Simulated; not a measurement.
# Pt4Bi8, r2SCAN: a self-consistent calculation at fixed positions

Program: an electronic-structure code (development build), plane waves with its own PAW datasets. The cell is strained, with displaced atoms. It was generated, and needn't be a real material.

## Input

Lengths are in Å, energies in eV and positions fractional. Keys for the starting density, mixing and convergence are left out.

```yaml
crystal:
  lattice:
    - [6.797972, -0.15531, -0.16684]
    - [-0.15531, 6.637098, 0.130902]
    - [-0.16684, 0.130902, 6.681516]
  atoms:
    - { symbol: Pt, position: [0.030537, 0.003572, 0.005555] }
    - { symbol: Pt, position: [0.506527, 0.006539, 0.516168] }
    - { symbol: Pt, position: [0.491911, 0.510411, 0.007545] }
    - { symbol: Pt, position: [0.013588, 0.52477, 0.493019] }
    - { symbol: Bi, position: [0.38487, 0.363252, 0.387526] }
    - { symbol: Bi, position: [0.118993, 0.595901, 0.875325] }
    - { symbol: Bi, position: [0.868017, 0.150521, 0.621657] }
    - { symbol: Bi, position: [0.60652, 0.872417, 0.136552] }
    - { symbol: Bi, position: [0.623586, 0.618594, 0.631142] }
    - { symbol: Bi, position: [0.876572, 0.391885, 0.111518] }
    - { symbol: Bi, position: [0.114152, 0.876908, 0.422598] }
    - { symbol: Bi, position: [0.396393, 0.114852, 0.885521] }
kpoints:
  mp_grid: { grid: [3, 3, 3], shift: [0.0, 0.0, 0.0] }
magnetization:
  spin_polarized: false
scf:
  occupations: { method: fermi_dirac }
  lower_state_search: "off"
hamiltonian:
  pseudopotentials: { kind: paw }
  xc: r2scan
basis:
  ecutwfc: 500
```

## Result

- Free energy: -149436.0175 eV per cell, -12453.0015 eV per atom (its zero depends on the PAW datasets)
- Energy extrapolated to zero smearing: -149435.9361 eV per cell
- Valence electrons: 192
- k-points at the start of the run: 14
- Spin: not polarised

Electrons near each atom are the smooth valence density's integral over a sphere (radii in Å: Pt 1.40, Bi 1.40). The spheres may overlap, only waves up to 11 Å⁻¹ are summed, and the values aren't ionic charges.

| Atom | Electrons |
|---|---|
| Pt 1 | 16.91 |
| Pt 2 | 17.15 |
| Pt 3 | 17.12 |
| Pt 4 | 17.21 |
| Bi 5 | 12.95 |
| Bi 6 | 13.01 |
| Bi 7 | 12.94 |
| Bi 8 | 12.96 |
| Bi 9 | 12.93 |
| Bi 10 | 12.96 |
| Bi 11 | 13.01 |
| Bi 12 | 13.00 |

Long-wave Fourier components of the smooth valence density, as the integral over the cell of the density times exp(-iG·r), in electrons:

| h k l | d, Å | Re | Im |
|---|---|---|---|
| 1 0 0 | 6.787 | -2.45 | -2.66 |
| 0 0 1 | 6.672 | -2.03 | 3.07 |
| 0 1 0 | 6.628 | -2.85 | 0.04 |
| 1 0 -1 | 4.877 | -2.07 | -2.39 |
| 1 -1 0 | 4.852 | -4.91 | -3.17 |
| 0 1 1 | 4.793 | -1.49 | -0.74 |
| 1 0 1 | 4.647 | -1.68 | -1.63 |
| 1 1 0 | 4.639 | -3.10 | -0.18 |
| 0 1 -1 | 4.616 | -3.42 | -1.82 |
| 1 -1 -1 | 4.045 | 22.5 | 6.58 |
| 1 1 -1 | 3.821 | 19.5 | -9.54 |
| 1 -1 1 | 3.813 | 22.4 | -1.17 |
| 1 1 1 | 3.797 | 19.5 | -7.73 |
| 2 0 0 | 3.393 | 54.2 | -6.44 |

This state isn't known to be the ground state.
